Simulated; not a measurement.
# Sc2I6, r2SCAN: a self-consistent calculation at fixed positions

Program: an electronic-structure code (development build), plane waves with its own PAW datasets. The cell is a known structure type with other elements put in, at an estimated volume. It was generated, and needn't be a real material.

## Input

Lengths are in Å, energies in eV and positions fractional. Keys for the starting density, mixing and convergence are left out.

```yaml
crystal:
  lattice:
    - [7.434799, 0.0, 0.0]
    - [-3.7174, 6.438728, 0.0]
    - [0.0, -4.292482, 6.91311]
  atoms:
    - { symbol: Sc, position: [0.3333, 0.6666, 0.9999] }
    - { symbol: Sc, position: [0.6667, 0.3334, 0.0001] }
    - { symbol: I, position: [0.7334, 0.1572, 0.2373] }
    - { symbol: I, position: [0.0801, 0.8135, 0.2373] }
    - { symbol: I, position: [0.4238, 0.5039, 0.2373] }
    - { symbol: I, position: [0.2666, 0.8428, 0.7627] }
    - { symbol: I, position: [0.9199, 0.1865, 0.7627] }
    - { symbol: I, position: [0.5762, 0.4961, 0.7627] }
kpoints:
  mp_grid: { grid: [3, 4, 3], shift: [0.0, 0.0, 0.0] }
magnetization:
  spin_polarized: false
scf:
  occupations: { method: cold, width: 0.1524 }
  lower_state_search: "off"
hamiltonian:
  pseudopotentials: { kind: paw }
  xc: r2scan
basis:
  ecutwfc: 500
```

## Result

- Free energy: -49460.8580 eV per cell, -6182.6073 eV per atom (its zero depends on the PAW datasets)
- Energy extrapolated to zero smearing: -49460.8580 eV per cell
- Valence electrons: 124
- k-points at the start of the run: 19
- Spin: not polarised

Electrons near each atom are the smooth valence density's integral over a sphere (radii in Å: Sc 1.40, I 1.40). The spheres may overlap, only waves up to 11 Å⁻¹ are summed, and the values aren't ionic charges.

| Atom | Electrons |
|---|---|
| Sc 1 | 9.28 |
| Sc 2 | 9.28 |
| I 3 | 15.12 |
| I 4 | 15.12 |
| I 5 | 15.12 |
| I 6 | 15.12 |
| I 7 | 15.12 |
| I 8 | 15.12 |

Long-wave Fourier components of the smooth valence density, as its integral over the cell times exp(-iG·r), in electrons:

| h k l | d, Å | Re | Im |
|---|---|---|---|
| 0 0 1 | 6.913 | 26.2 | 0.00 |
| 1 0 0 | 6.149 | -12.5 | 0.00 |
| 0 1 -1 | 6.149 | -12.5 | 0.00 |
| 1 -1 0 | 6.149 | -12.5 | 0.00 |
| 0 1 0 | 5.470 | -10.4 | 0.00 |
| 1 0 -1 | 5.470 | -10.4 | 0.00 |
| 1 -1 1 | 5.470 | -10.4 | 0.00 |
| 0 1 -2 | 4.038 | -6.46 | 0.00 |
| 1 0 1 | 4.038 | -6.46 | 0.00 |
| 1 -1 -1 | 4.038 | -6.46 | 0.00 |
| 1 1 -1 | 3.717 | -21.0 | 0.00 |
| 1 -2 1 | 3.717 | -21.0 | 0.00 |
| 2 -1 0 | 3.717 | -21.0 | 0.00 |
| 0 1 1 | 3.487 | -4.47 | 0.00 |

This state isn't known to be the ground state.
